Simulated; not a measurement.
# Pr4Sb4, a composed functional: a self-consistent calculation at fixed positions

Program: an electronic-structure code (development build), plane waves with its own PAW datasets. The cell is strained, with displaced atoms. It was generated, and needn't be a real material.

## Input

Lengths are in Å, energies in eV and positions fractional. Keys for the starting density, mixing and convergence are left out.

```yaml
crystal:
  lattice:
    - [-3.169096, 6.337835, 3.168825]
    - [3.169185, -3.168792, 6.337487]
    - [3.168914, 3.168765, 0.000122]
  atoms:
    - { symbol: Pr, position: [0.990146, 0.94479, 0.980675] }
    - { symbol: Pr, position: [0.983284, 0.509174, 0.479593] }
    - { symbol: Pr, position: [0.491263, 0.742213, 0.780123] }
    - { symbol: Pr, position: [0.484839, 0.249293, 0.271956] }
    - { symbol: Sb, position: [0.244969, 0.351434, 0.867632] }
    - { symbol: Sb, position: [0.253315, 0.858933, 0.355776] }
    - { symbol: Sb, position: [0.759007, 0.14572, 0.620917] }
    - { symbol: Sb, position: [0.759692, 0.637535, 0.083559] }
kpoints:
  mp_grid: { grid: [3, 3, 4], shift: [0.5, 0.0, 0.5] }
magnetization:
  spin_polarized: false
scf:
  occupations: { method: fermi_dirac }
  lower_state_search: "off"
hamiltonian:
  pseudopotentials: { kind: paw }
  xc: { exchange: slater, correlation: pbe }
basis:
  ecutwfc: 420
```

## Result

- Free energy: -51855.8157 eV per cell, -6481.9770 eV per atom (its zero depends on the PAW datasets)
- Energy extrapolated to zero smearing: -51854.8807 eV per cell
- Valence electrons: 112
- k-points at the start of the run: 18
- Spin: not polarised

Electrons near each atom are the smooth valence density's integral over a sphere (radii in Å: Pr 1.40, Sb 1.40). The spheres may overlap, only waves up to 11 Å⁻¹ are summed, and the values aren't ionic charges.

| Atom | Electrons |
|---|---|
| Pr 1 | 10.44 |
| Pr 2 | 10.39 |
| Pr 3 | 10.36 |
| Pr 4 | 10.36 |
| Sb 5 | 13.18 |
| Sb 6 | 13.28 |
| Sb 7 | 13.15 |
| Sb 8 | 13.38 |

Long-wave Fourier components of the smooth valence density, as its integral over the cell times exp(-iG·r), in electrons:

| h k l | d, Å | Re | Im |
|---|---|---|---|
| 0 1 0 | 7.643 | -1.18 | 3.58 |
| 1 0 0 | 7.318 | 1.74 | 0.14 |
| 1 -1 0 | 5.816 | 0.05 | -4.89 |
| 1 1 0 | 4.879 | -1.11 | 1.83 |
| 0 0 1 | 4.285 | 2.68 | 1.47 |
| 1 0 1 | 4.285 | -2.83 | 1.17 |
| 0 1 1 | 3.822 | 2.93 | 6.19 |
| 0 2 0 | 3.822 | -11.4 | 2.96 |
| 1 -1 1 | 3.822 | 4.49 | 3.07 |
| 2 0 0 | 3.659 | -13.2 | 6.73 |
| 1 -2 0 | 3.659 | -13.7 | -0.45 |
| 1 1 1 | 3.659 | -13.4 | -0.01 |
| 0 1 -1 | 3.659 | -12.8 | 7.21 |
| 2 -1 0 | 3.550 | 0.12 | -3.53 |

This state isn't known to be the ground state.
